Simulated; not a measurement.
# BeK4As2, r2SCAN: a self-consistent calculation at fixed positions

Program: an electronic-structure code (development build), plane waves with its own PAW datasets. The cell is strained, with displaced atoms. It was generated, and needn't be a real material.

## Input

Lengths are in Å, energies in eV and positions fractional. Keys for the starting density, mixing and convergence are left out.

```yaml
crystal:
  lattice:
    - [2.928926, 5.013135, -0.021665]
    - [-2.932168, 5.015007, -0.013138]
    - [-0.011828, -3.37313, 8.783585]
  atoms:
    - { symbol: Be, position: [0.998403, 0.014936, 0.997975] }
    - { symbol: K, position: [0.411762, 0.363111, 0.132164] }
    - { symbol: K, position: [0.639172, 0.60486, 0.859301] }
    - { symbol: As, position: [0.077355, 0.091587, 0.248062] }
    - { symbol: As, position: [0.917685, 0.919838, 0.743709] }
    - { symbol: K, position: [0.203447, 0.196323, 0.62859] }
    - { symbol: K, position: [0.809318, 0.760626, 0.374296] }
kpoints:
  mp_grid: { grid: [4, 4, 2], shift: [0.0, 0.0, 0.0] }
magnetization:
  spin_polarized: false
scf:
  occupations: { method: cold, width: 0.0113 }
  lower_state_search: "off"
hamiltonian:
  pseudopotentials: { kind: paw }
  xc: r2scan
basis:
  ecutwfc: 500
```

## Result

- Free energy: -15996.0326 eV per cell, -2285.1475 eV per atom (its zero depends on the PAW datasets)
- Energy extrapolated to zero smearing: -15996.0326 eV per cell
- Valence electrons: 68
- k-points at the start of the run: 20
- Spin: not polarised

Electrons near each atom are the smooth valence density's integral over a sphere (radii in Å: Be 1.31, K 1.40, As 1.40). The spheres may overlap, only waves up to 11 Å⁻¹ are summed, and the values aren't ionic charges.

| Atom | Electrons |
|---|---|
| Be 1 | 1.71 |
| K 2 | 7.83 |
| K 3 | 7.82 |
| As 4 | 14.03 |
| As 5 | 14.03 |
| K 6 | 7.82 |
| K 7 | 7.83 |

Long-wave Fourier components of the smooth valence density, as its integral over the cell times exp(-iG·r), in electrons:

| h k l | d, Å | Re | Im |
|---|---|---|---|
| 0 0 1 | 8.772 | 0.62 | 0.40 |
| 0 1 0 | 4.970 | 16.4 | -1.56 |
| 1 0 0 | 4.962 | 18.3 | 1.86 |
| 1 1 -1 | 4.932 | 17.3 | -0.01 |
| 1 0 -1 | 4.731 | 0.96 | 0.26 |
| 0 1 -1 | 4.726 | 3.35 | -2.49 |
| 1 1 0 | 4.675 | 3.79 | -1.51 |
| 0 0 2 | 4.386 | -26.3 | -1.38 |
| 0 1 1 | 4.010 | -17.0 | -0.61 |
| 1 1 -2 | 4.001 | -17.5 | 2.97 |
| 1 0 1 | 3.999 | -17.5 | 0.88 |
| 1 0 -2 | 3.658 | 0.21 | -1.39 |
| 0 1 -2 | 3.650 | 1.52 | 3.82 |
| 1 1 1 | 3.618 | 1.82 | 0.50 |

This state isn't known to be the ground state.
